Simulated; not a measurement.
# Pb4F8, PBE with spin-orbit coupling: a self-consistent calculation at fixed positions

Program: an electronic-structure code (development build), plane waves with its own PAW datasets. The cell is strained, with displaced atoms. It was generated, and needn't be a real material.

## Input

Lengths are in Å, energies in eV and positions fractional. Keys for the starting density, mixing and convergence are left out.

```yaml
crystal:
  lattice:
    - [7.869738, 0.16175, 0.114397]
    - [0.136142, 6.288889, -0.093416]
    - [0.058294, -0.056556, 3.963468]
  atoms:
    - { symbol: Pb, position: [0.101154, 0.244367, 0.238158] }
    - { symbol: Pb, position: [0.89728, 0.764103, 0.749025] }
    - { symbol: Pb, position: [0.597675, 0.244881, 0.745219] }
    - { symbol: Pb, position: [0.397497, 0.737241, 0.261292] }
    - { symbol: F, position: [0.090664, 0.858587, 0.22577] }
    - { symbol: F, position: [0.926186, 0.137259, 0.729301] }
    - { symbol: F, position: [0.600714, 0.651845, 0.773337] }
    - { symbol: F, position: [0.41012, 0.360458, 0.234876] }
    - { symbol: F, position: [0.804111, 0.439535, 0.282418] }
    - { symbol: F, position: [0.187994, 0.558056, 0.745932] }
    - { symbol: F, position: [0.307677, 0.057332, 0.7402] }
    - { symbol: F, position: [0.685146, 0.943745, 0.231048] }
kpoints:
  mp_grid: { grid: [3, 3, 5], shift: [0.0, 0.0, 0.5] }
magnetization:
  noncollinear: true
  spin_orbit: true
scf:
  occupations: { method: gaussian, width: 0.0495 }
hamiltonian:
  pseudopotentials: { kind: paw_fr }
  xc: pbe
basis:
  ecutwfc: 420
```

## Result

- Free energy: -54251.1420 eV per cell, -4520.9285 eV per atom (its zero depends on the PAW datasets)
- Energy extrapolated to zero smearing: -54251.1420 eV per cell
- Valence electrons: 112
- k-points at the start of the run: 23
- Spin: spinor wavefunctions, with every site's spin moment under 0.01 μB

Electrons near each atom are the smooth valence density's integral over a sphere (radii in Å: Pb 1.40, F 0.96). The spheres may overlap, only waves up to 11 Å⁻¹ are summed, and the values aren't ionic charges.

| Atom | Electrons |
|---|---|
| Pb 1 | 11.73 |
| Pb 2 | 11.74 |
| Pb 3 | 11.70 |
| Pb 4 | 11.73 |
| F 5 | 6.68 |
| F 6 | 6.68 |
| F 7 | 6.67 |
| F 8 | 6.68 |
| F 9 | 6.63 |
| F 10 | 6.64 |
| F 11 | 6.64 |
| F 12 | 6.64 |

Long-wave Fourier components of the smooth valence density, as its integral over the cell times exp(-iG·r), in electrons:

| h k l | d, Å | Re | Im |
|---|---|---|---|
| 1 0 0 | 7.862 | 0.18 | -0.44 |
| 0 1 0 | 6.283 | 1.36 | 0.24 |
| 1 1 0 | 5.014 | 5.39 | 0.42 |
| 1 -1 0 | 4.809 | 7.05 | 0.64 |
| 0 0 1 | 3.961 | 0.24 | 0.19 |
| 2 0 0 | 3.931 | 3.57 | -1.62 |
| 1 0 1 | 3.581 | -11.4 | 0.12 |
| 1 0 -1 | 3.495 | 10.0 | -1.75 |
| 2 1 0 | 3.398 | -8.07 | -2.36 |
| 0 1 -1 | 3.397 | 1.30 | -0.48 |
| 0 1 1 | 3.306 | 0.36 | 2.98 |
| 2 -1 0 | 3.270 | 10.8 | 0.64 |
| 0 2 0 | 3.141 | -18.9 | -0.66 |
| 1 -1 1 | 3.121 | 15.9 | 1.15 |

This state isn't known to be the ground state.
